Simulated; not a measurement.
# MnO3Ba, r2SCAN: a self-consistent calculation at fixed positions

Program: an electronic-structure code (development build), plane waves with its own PAW datasets. The cell is a known structure type with other elements put in, at an estimated volume. It was generated, and needn't be a real material.

## Input

Lengths are in Å, energies in eV and positions fractional. Keys for the starting density, mixing and convergence are left out.

```yaml
crystal:
  lattice:
    - [3.8759994, 0.0, 0.0]
    - [0.0, 3.8759994, 0.0]
    - [0.0, 0.0, 3.8759994]
  atoms:
    - { symbol: Mn, position: [0.0, 0.0, 0.0], spin: 4.5 }
    - { symbol: O, position: [0.5, 0.0, 0.0] }
    - { symbol: O, position: [0.0, 0.5, 0.0] }
    - { symbol: O, position: [0.0, 0.0, 0.5] }
    - { symbol: Ba, position: [0.5, 0.5, 0.5] }
kpoints:
  mp_grid: { grid: [5, 5, 5], shift: [0.0, 0.0, 0.0] }
magnetization:
  spin_polarized: true
scf:
  occupations: { method: fermi_dirac, width: 0.0558 }
hamiltonian:
  pseudopotentials: { kind: paw }
  xc: r2scan
basis:
  ecutwfc: 500
```

## Result

- Free energy: -11578.6504 eV per cell, -2315.7301 eV per atom (its zero depends on the PAW datasets)
- Energy extrapolated to zero smearing: -11578.6449 eV per cell
- Valence electrons: 43
- k-points at the start of the run: 10
- Spin: collinear
- Total spin moment of the cell: about 3.0 μB

Electrons near each atom are the smooth valence density's integral over a sphere (radii in Å: Mn 1.40, O 0.95, Ba 1.40). The spheres may overlap, only waves up to 11 Å⁻¹ are summed, and the values aren't ionic charges. The spin moments are the program's own, from other spheres that don't overlap.

| Atom | Electrons | Spin moment, μB |
|---|---|---|
| Mn 1 | 15.40 | 2.55 |
| O 2 | 5.74 | 0.05 |
| O 3 | 5.74 | 0.05 |
| O 4 | 5.74 | 0.05 |
| Ba 5 | 7.51 | 0.00 |

Long-wave Fourier components of the smooth valence density, as its integral over the cell times exp(-iG·r), in electrons:

| h k l | d, Å | Re | Im |
|---|---|---|---|
| 0 0 1 | 3.876 | 11.5 | 0.00 |
| 0 1 0 | 3.876 | 11.5 | 0.00 |
| 1 0 0 | 3.876 | 11.5 | 0.00 |
| 0 1 1 | 2.741 | 8.19 | 0.00 |
| 0 1 -1 | 2.741 | 8.19 | 0.00 |
| 1 0 1 | 2.741 | 8.19 | 0.00 |
| 1 0 -1 | 2.741 | 8.19 | 0.00 |
| 1 1 0 | 2.741 | 8.19 | 0.00 |
| 1 -1 0 | 2.741 | 8.19 | 0.00 |
| 1 1 1 | 2.238 | -3.86 | 0.00 |
| 1 1 -1 | 2.238 | -3.86 | 0.00 |
| 1 -1 1 | 2.238 | -3.86 | 0.00 |
| 1 -1 -1 | 2.238 | -3.86 | 0.00 |
| 0 0 2 | 1.938 | 16.6 | 0.00 |

This state isn't known to be the ground state.
